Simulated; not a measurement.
# Br4O6, PBE: a self-consistent calculation at fixed positions

Program: an electronic-structure code (development build), plane waves with its own PAW datasets. The cell is a known structure type with other elements put in, at an estimated volume. It was generated, and needn't be a real material.

## Input

Lengths are in Å, energies in eV and positions fractional. Keys for the starting density, mixing and convergence are left out.

```yaml
crystal:
  lattice:
    - [6.023387, 0.0, 0.0]
    - [-3.011694, 5.216409, 0.0]
    - [-3.011694, 1.738799, 5.505463]
  atoms:
    - { symbol: Br, position: [0.34751, 0.65249, 0.04253] }
    - { symbol: Br, position: [0.15249, 0.84751, 0.45747] }
    - { symbol: Br, position: [0.65249, 0.34751, 0.95747] }
    - { symbol: Br, position: [0.84751, 0.15249, 0.54253] }
    - { symbol: O, position: [0.5557, 0.75, 0.75] }
    - { symbol: O, position: [0.25, 0.0557, 0.75] }
    - { symbol: O, position: [0.9443, 0.4443, 0.75] }
    - { symbol: O, position: [0.4443, 0.25, 0.25] }
    - { symbol: O, position: [0.75, 0.9443, 0.25] }
    - { symbol: O, position: [0.0557, 0.5557, 0.25] }
kpoints:
  mp_grid: { grid: [4, 4, 3], shift: [0.0, 0.0, 0.0] }
magnetization:
  spin_polarized: false
scf:
  occupations: { method: gaussian, width: 0.1516 }
  lower_state_search: "off"
hamiltonian:
  pseudopotentials: { kind: paw }
  xc: pbe
basis:
  ecutwfc: 420
```

## Result

- Free energy: -14511.8096 eV per cell, -1451.1810 eV per atom (its zero depends on the PAW datasets)
- Energy extrapolated to zero smearing: -14511.7681 eV per cell
- Valence electrons: 64
- k-points at the start of the run: 17
- Spin: not polarised

Electrons near each atom are the smooth valence density's integral over a sphere (radii in Å: Br 1.40, O 0.95). The spheres may overlap, only waves up to 11 Å⁻¹ are summed, and the values aren't ionic charges.

| Atom | Electrons |
|---|---|
| Br 1 | 5.64 |
| Br 2 | 5.64 |
| Br 3 | 5.64 |
| Br 4 | 5.64 |
| O 5 | 5.28 |
| O 6 | 5.28 |
| O 7 | 5.28 |
| O 8 | 5.28 |
| O 9 | 5.28 |
| O 10 | 5.28 |

Long-wave Fourier components of the smooth valence density, as its integral over the cell times exp(-iG·r), in electrons:

| h k l | d, Å | Re | Im |
|---|---|---|---|
| 1 0 -1 | 4.410 | -9.08 | 0.00 |
| 0 1 1 | 4.410 | -9.08 | 0.00 |
| 1 -1 0 | 4.410 | -9.09 | 0.00 |
| 1 0 1 | 3.238 | -6.28 | 0.00 |
| 1 -1 -2 | 3.238 | -6.28 | 0.00 |
| 0 1 -1 | 3.238 | -6.28 | 0.00 |
| 1 -2 -1 | 3.012 | -1.94 | 0.00 |
| 2 -1 -1 | 3.012 | -1.94 | 0.00 |
| 1 1 0 | 3.012 | -1.94 | 0.00 |
| 0 0 2 | 2.753 | -16.7 | 0.00 |
| 1 -2 0 | 2.642 | 19.9 | 0.00 |
| 2 -1 0 | 2.642 | -19.9 | 0.00 |
| 2 -1 -2 | 2.642 | 19.9 | 0.00 |
| 1 1 1 | 2.642 | 19.9 | 0.00 |

This state isn't known to be the ground state.
